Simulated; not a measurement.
# Sn3Au3Y3, PBE: a self-consistent calculation at fixed positions

Program: an electronic-structure code (development build), plane waves with its own PAW datasets. The cell is a known structure type with other elements put in, then strained and with its atoms displaced. It was generated, and needn't be a real material.

## Input

Lengths are in Å, energies in eV and positions fractional. Keys for the starting density, mixing and convergence are left out.

```yaml
crystal:
  lattice:
    - [7.797796, -0.094621, -0.024913]
    - [-3.980842, 6.690826, 0.020184]
    - [-0.012489, 0.004473, 3.850343]
  atoms:
    - { symbol: Sn, position: [0.224133, 0.989029, 0.914295] }
    - { symbol: Sn, position: [0.752076, 0.765189, 0.996146] }
    - { symbol: Sn, position: [0.0242, 0.257664, 0.991454] }
    - { symbol: Au, position: [0.980388, 0.978781, 0.438398] }
    - { symbol: "Y", position: [0.5826, 0.958297, 0.493737] }
    - { symbol: "Y", position: [0.418103, 0.442827, 0.509929] }
    - { symbol: "Y", position: [0.998804, 0.582348, 0.499475] }
    - { symbol: Au, position: [0.313031, 0.696307, 0.024527] }
    - { symbol: Au, position: [0.657064, 0.332999, 0.052661] }
kpoints:
  mp_grid: { grid: [3, 3, 5], shift: [0.0, 0.0, 0.0] }
magnetization:
  spin_polarized: false
scf:
  occupations: { method: methfessel_paxton, width: 0.1605 }
  lower_state_search: "off"
hamiltonian:
  pseudopotentials: { kind: paw }
  xc: pbe
basis:
  ecutwfc: 420
```

## Result

- Free energy: -69070.8326 eV per cell, -7674.5370 eV per atom (its zero depends on the PAW datasets)
- Energy extrapolated to zero smearing: -69070.8323 eV per cell
- Valence electrons: 132
- k-points at the start of the run: 23
- Spin: not polarised

Electrons near each atom are the smooth valence density's integral over a sphere (radii in Å: Sn 1.40, Au 1.40, Y 1.40). The spheres may overlap, only waves up to 11 Å⁻¹ are summed, and the values aren't ionic charges.

| Atom | Electrons |
|---|---|
| Sn 1 | 12.42 |
| Sn 2 | 12.59 |
| Sn 3 | 12.37 |
| Au 4 | 18.30 |
| Y 5 | 8.96 |
| Y 6 | 8.87 |
| Y 7 | 8.93 |
| Au 8 | 18.10 |
| Au 9 | 17.86 |

Long-wave Fourier components of the smooth valence density, as the integral over the cell of the density times exp(-iG·r), in electrons:

| h k l | d, Å | Re | Im |
|---|---|---|---|
| 1 -1 0 | 6.796 | 5.97 | 0.28 |
| 1 0 0 | 6.653 | 8.41 | -0.99 |
| 0 1 0 | 6.642 | 7.86 | 8.04 |
| 2 -1 0 | 3.898 | 23.8 | 12.1 |
| 1 -2 0 | 3.891 | 26.0 | -0.45 |
| 0 0 1 | 3.850 | 22.0 | -6.10 |
| 1 1 0 | 3.811 | 24.0 | -4.43 |
| 2 -2 0 | 3.398 | 6.33 | -0.04 |
| 1 -1 -1 | 3.360 | -14.3 | -2.17 |
| 1 -1 1 | 3.341 | -10.9 | -2.63 |
| 1 0 -1 | 3.339 | -15.7 | -2.38 |
| 0 1 1 | 3.334 | -9.90 | -0.10 |
| 0 1 -1 | 3.328 | -7.96 | -3.98 |
| 2 0 0 | 3.326 | 1.29 | -4.79 |

This state isn't known to be the ground state.
